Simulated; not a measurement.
# Sr2Au2Bi2, r2SCAN: a self-consistent calculation at fixed positions

Program: an electronic-structure code (development build), plane waves with its own PAW datasets. The cell is a slab in vacuum. It was generated, and needn't be a real material.

## Input

Lengths are in Å, energies in eV and positions fractional. Keys for the starting density, mixing and convergence are left out.

```yaml
crystal:
  lattice:
    - [8.530222, 0.0, 0.0]
    - [-0.034889, -4.670316, 0.0]
    - [0.0, 0.0, 16.390296]
  atoms:
    - { symbol: Sr, position: [0.240148, 0.591527, 0.124114] }
    - { symbol: Sr, position: [0.733622, 0.101666, 0.2068] }
    - { symbol: Au, position: [0.002073, 0.082964, 0.040684] }
    - { symbol: Au, position: [0.495059, 0.076019, 0.041749] }
    - { symbol: Bi, position: [0.747226, 0.587247, 0.124113] }
    - { symbol: Bi, position: [0.235865, 0.089398, 0.207623] }
kpoints:
  mp_grid: { grid: [2, 4, 1], shift: [0.5, 0.0, 0.0] }
magnetization:
  spin_polarized: false
scf:
  occupations: { method: fermi_dirac }
  lower_state_search: "off"
hamiltonian:
  pseudopotentials: { kind: paw }
  xc: r2scan
basis:
  ecutwfc: 500
```

## Result

- Free energy: -58254.6050 eV per cell, -9709.1008 eV per atom (its zero depends on the PAW datasets)
- Energy extrapolated to zero smearing: -58254.5334 eV per cell
- Valence electrons: 88
- k-points at the start of the run: 4
- Spin: not polarised

Electrons near each atom are the smooth valence density's integral over a sphere (radii in Å: Sr 1.40, Au 1.40, Bi 1.40). The spheres may overlap, only waves up to 11 Å⁻¹ are summed, and the values aren't ionic charges.

| Atom | Electrons |
|---|---|
| Sr 1 | 8.22 |
| Sr 2 | 8.23 |
| Au 3 | 17.66 |
| Au 4 | 17.66 |
| Bi 5 | 13.01 |
| Bi 6 | 13.02 |

Long-wave Fourier components of the smooth valence density, as its integral over the cell times exp(-iG·r), in electrons:

| h k l | d, Å | Re | Im |
|---|---|---|---|
| 0 0 1 | 16.390 | 59.9 | -50.0 |
| 1 0 0 | 8.530 | 0.65 | -0.91 |
| 0 0 2 | 8.195 | 11.9 | -51.5 |
| 1 0 1 | 7.567 | -1.38 | 1.25 |
| 1 0 -1 | 7.567 | 2.00 | 2.10 |
| 1 0 2 | 5.910 | 2.01 | 3.56 |
| 1 0 -2 | 5.910 | -2.35 | 3.96 |
| 0 0 3 | 5.463 | -4.79 | -23.4 |
| 0 1 0 | 4.670 | 26.6 | -15.2 |
| 1 0 3 | 4.601 | 5.78 | -0.27 |
| 1 0 -3 | 4.601 | -6.01 | -0.84 |
| 0 1 1 | 4.492 | 12.6 | -20.4 |
| 0 1 -1 | 4.492 | 25.7 | 0.20 |
| 2 0 0 | 4.265 | -4.26 | -3.86 |

This state isn't known to be the ground state.
